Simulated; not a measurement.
# O4SmSbBi2, r2SCAN: a self-consistent calculation at fixed positions

Program: an electronic-structure code (development build), plane waves with its own PAW datasets. The cell is a known structure type with other elements put in, at an estimated volume. It was generated, and needn't be a real material.

## Input

Lengths are in Å, energies in eV and positions fractional. Keys for the starting density, mixing and convergence are left out.

```yaml
crystal:
  lattice:
    - [3.925763, 0.0, 0.0]
    - [0.0, 3.925763, 0.0]
    - [0.0, 0.0, 9.038788]
  atoms:
    - { symbol: O, position: [0.5, 0.0, 0.839] }
    - { symbol: O, position: [0.0, 0.5, 0.839] }
    - { symbol: O, position: [0.5, 0.0, 0.161] }
    - { symbol: O, position: [0.0, 0.5, 0.161] }
    - { symbol: Sm, position: [0.0, 0.0, 0.0] }
    - { symbol: Sb, position: [0.0, 0.0, 0.5] }
    - { symbol: Bi, position: [0.5, 0.5, 0.7166] }
    - { symbol: Bi, position: [0.5, 0.5, 0.2834] }
kpoints:
  mp_grid: { grid: [5, 5, 2], shift: [0.5, 0.5, 0.5] }
magnetization:
  spin_polarized: false
scf:
  occupations: { method: fermi_dirac }
  lower_state_search: standard
hamiltonian:
  pseudopotentials: { kind: paw }
  xc: r2scan
basis:
  ecutwfc: 500
```

## Result

- Free energy: -41851.1545 eV per cell, -5231.3943 eV per atom (its zero depends on the PAW datasets)
- Energy extrapolated to zero smearing: -41850.9576 eV per cell
- Valence electrons: 85
- k-points at the start of the run: 25 (the crystal's symmetry wasn't imposed)
- Spin: not polarised

Electrons near each atom are the smooth valence density's integral over a sphere (radii in Å: O 0.95, Sm 1.40, Sb 1.40, Bi 1.40). The spheres may overlap, only waves up to 11 Å⁻¹ are summed, and the values aren't ionic charges.

| Atom | Electrons |
|---|---|
| O 1 | 5.70 |
| O 2 | 5.70 |
| O 3 | 5.70 |
| O 4 | 5.70 |
| Sm 5 | 13.60 |
| Sb 6 | 13.02 |
| Bi 7 | 12.72 |
| Bi 8 | 12.72 |

Long-wave Fourier components of the smooth valence density, as its integral over the cell times exp(-iG·r), in electrons:

| h k l | d, Å | Re | Im |
|---|---|---|---|
| 0 0 1 | 9.039 | 7.37 | 0.00 |
| 0 0 2 | 4.519 | -5.96 | 0.00 |
| 0 1 0 | 3.926 | 1.81 | 0.00 |
| 1 0 0 | 3.926 | 1.81 | 0.00 |
| 0 1 1 | 3.601 | 3.91 | 0.00 |
| 0 1 -1 | 3.601 | 3.91 | 0.00 |
| 1 0 1 | 3.601 | 3.91 | 0.00 |
| 1 0 -1 | 3.601 | 3.91 | 0.00 |
| 0 0 3 | 3.013 | -8.89 | 0.00 |
| 0 1 2 | 2.964 | 31.3 | 0.00 |
| 0 1 -2 | 2.964 | 31.3 | 0.00 |
| 1 0 2 | 2.964 | 31.3 | 0.00 |
| 1 0 -2 | 2.964 | 31.3 | 0.00 |
| 1 1 0 | 2.776 | 13.4 | 0.00 |

This state isn't known to be the ground state.
